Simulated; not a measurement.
# Lu2P2S8, a composed functional: a self-consistent calculation at fixed positions

Program: an electronic-structure code (development build), plane waves with its own PAW datasets. The cell is a known structure type with other elements put in, at an estimated volume. It was generated, and needn't be a real material.

## Input

Lengths are in Å, energies in eV and positions fractional. Keys for the starting density, mixing and convergence are left out.

```yaml
crystal:
  lattice:
    - [-4.060906, 4.060906, 3.56458]
    - [4.060906, -4.060906, 3.56458]
    - [4.060906, 4.060906, -3.56458]
  atoms:
    - { symbol: Lu, position: [0.875, 0.125, 0.75] }
    - { symbol: Lu, position: [0.125, 0.875, 0.25] }
    - { symbol: P, position: [0.625, 0.375, 0.25] }
    - { symbol: P, position: [0.375, 0.625, 0.75] }
    - { symbol: S, position: [0.6478, 0.2193, 0.4285] }
    - { symbol: S, position: [0.2193, 0.2908, 0.5715] }
    - { symbol: S, position: [0.2908, 0.2193, 0.0715] }
    - { symbol: S, position: [0.2193, 0.6478, 0.9285] }
    - { symbol: S, position: [0.3522, 0.7807, 0.5715] }
    - { symbol: S, position: [0.7807, 0.3522, 0.0715] }
    - { symbol: S, position: [0.7092, 0.7807, 0.9285] }
    - { symbol: S, position: [0.7807, 0.7092, 0.4285] }
kpoints:
  mp_grid: { grid: [4, 4, 3], shift: [0.5, 0.5, 0.5] }
magnetization:
  spin_polarized: false
scf:
  occupations: { method: fermi_dirac }
  lower_state_search: "off"
hamiltonian:
  pseudopotentials: { kind: paw }
  xc: { exchange: r2scan, correlation: pbe }
basis:
  ecutwfc: 500
```

## Result

- Free energy: -38255.8152 eV per cell, -3187.9846 eV per atom (its zero depends on the PAW datasets)
- Energy extrapolated to zero smearing: -38255.8152 eV per cell
- Valence electrons: 108
- k-points at the start of the run: 16
- Spin: not polarised

Electrons near each atom are the smooth valence density's integral over a sphere (radii in Å: Lu 1.40, P 1.39, S 1.32). The spheres may overlap, only waves up to 11 Å⁻¹ are summed, and the values aren't ionic charges.

| Atom | Electrons |
|---|---|
| Lu 1 | 22.75 |
| Lu 2 | 22.75 |
| P 3 | 7.26 |
| P 4 | 7.26 |
| S 5 | 5.88 |
| S 6 | 5.88 |
| S 7 | 5.88 |
| S 8 | 5.88 |
| S 9 | 5.88 |
| S 10 | 5.88 |
| S 11 | 5.88 |
| S 12 | 5.88 |

Long-wave Fourier components of the smooth valence density, as its integral over the cell times exp(-iG·r), in electrons:

| h k l | d, Å | Re | Im |
|---|---|---|---|
| 0 1 0 | 5.358 | 21.1 | 0.00 |
| 0 1 -1 | 5.358 | -21.1 | 0.00 |
| 1 0 0 | 5.358 | 21.1 | 0.00 |
| 1 0 -1 | 5.358 | 21.1 | 0.00 |
| 1 -1 1 | 4.061 | -50.5 | 0.00 |
| 1 -1 -1 | 4.061 | 50.5 | 0.00 |
| 2 -1 0 | 3.236 | -16.0 | 0.00 |
| 2 -1 -1 | 3.236 | 16.0 | 0.00 |
| 0 1 1 | 3.236 | 16.0 | 0.00 |
| 0 1 -2 | 3.236 | -16.0 | 0.00 |
| 1 0 1 | 3.236 | -16.0 | 0.00 |
| 1 0 -2 | 3.236 | -16.0 | 0.00 |
| 1 -2 0 | 3.236 | -16.0 | 0.00 |
| 1 -2 1 | 3.236 | -16.0 | 0.00 |

This state isn't known to be the ground state.
